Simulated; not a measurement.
# F12K2Nb2, r2SCAN: a self-consistent calculation at fixed positions

Program: an electronic-structure code (development build), plane waves with its own PAW datasets. The cell is strained, with displaced atoms. It was generated, and needn't be a real material.

## Input

Lengths are in Å, energies in eV and positions fractional. Keys for the starting density, mixing and convergence are left out.

```yaml
crystal:
  lattice:
    - [5.096, 0.037574, 0.034301]
    - [0.037574, 5.158167, 0.016839]
    - [0.066549, 0.03267, 9.858823]
  atoms:
    - { symbol: F, position: [0.273521, 0.134672, 0.114771] }
    - { symbol: F, position: [0.118226, 0.706895, 0.888535] }
    - { symbol: F, position: [0.720397, 0.870084, 0.110313] }
    - { symbol: F, position: [0.87293, 0.284941, 0.887607] }
    - { symbol: F, position: [0.724357, 0.126214, 0.608261] }
    - { symbol: F, position: [0.863829, 0.707655, 0.381885] }
    - { symbol: F, position: [0.270628, 0.861602, 0.607608] }
    - { symbol: F, position: [0.137479, 0.279229, 0.39131] }
    - { symbol: F, position: [0.286206, 0.703503, 0.248625] }
    - { symbol: F, position: [0.72366, 0.706639, 0.74401] }
    - { symbol: F, position: [0.714865, 0.277022, 0.247625] }
    - { symbol: F, position: [0.293703, 0.291949, 0.748596] }
    - { symbol: K, position: [0.504873, 0.495232, 0.001528] }
    - { symbol: K, position: [0.500227, 0.500594, 0.498537] }
    - { symbol: Nb, position: [0.0031, 0.007987, 0.253346] }
    - { symbol: Nb, position: [0.995613, 0.005138, 0.750386] }
kpoints:
  mp_grid: { grid: [4, 4, 2], shift: [0.0, 0.0, 0.0] }
magnetization:
  spin_polarized: false
scf:
  occupations: { method: fermi_dirac, width: 0.0233 }
  lower_state_search: "off"
hamiltonian:
  pseudopotentials: { kind: paw }
  xc: r2scan
basis:
  ecutwfc: 500
```

## Result

- Free energy: -21942.5218 eV per cell, -1371.4076 eV per atom (its zero depends on the PAW datasets)
- Energy extrapolated to zero smearing: -21942.5218 eV per cell
- Valence electrons: 128
- k-points at the start of the run: 20
- Spin: not polarised

Electrons near each atom are the smooth valence density's integral over a sphere (radii in Å: F 0.96, K 1.40, Nb 1.40). The spheres may overlap, only waves up to 11 Å⁻¹ are summed, and the values aren't ionic charges.

| Atom | Electrons |
|---|---|
| F 1 | 6.68 |
| F 2 | 6.65 |
| F 3 | 6.66 |
| F 4 | 6.67 |
| F 5 | 6.67 |
| F 6 | 6.67 |
| F 7 | 6.67 |
| F 8 | 6.67 |
| F 9 | 6.67 |
| F 10 | 6.67 |
| F 11 | 6.69 |
| F 12 | 6.66 |
| K 13 | 7.87 |
| K 14 | 7.89 |
| Nb 15 | 10.95 |
| Nb 16 | 10.87 |

Long-wave Fourier components of the smooth valence density, as its integral over the cell times exp(-iG·r), in electrons:

| h k l | d, Å | Re | Im |
|---|---|---|---|
| 0 0 1 | 9.858 | -0.54 | -0.56 |
| 0 1 0 | 5.158 | 9.88 | -1.04 |
| 1 0 0 | 5.095 | 12.9 | 0.60 |
| 0 0 2 | 4.929 | -21.9 | -0.40 |
| 0 1 1 | 4.582 | -0.84 | -1.08 |
| 0 1 -1 | 4.558 | -0.11 | 0.26 |
| 1 0 1 | 4.551 | -0.31 | 1.45 |
| 1 0 -1 | 4.502 | 1.05 | -0.28 |
| 1 1 0 | 3.651 | 21.4 | 0.96 |
| 1 -1 0 | 3.599 | 22.5 | 0.48 |
| 0 1 2 | 3.575 | -18.2 | -20.4 |
| 1 0 2 | 3.567 | -19.5 | 20.0 |
| 0 1 -2 | 3.552 | -19.1 | 21.0 |
| 1 0 -2 | 3.519 | -19.4 | -20.4 |

This state isn't known to be the ground state.
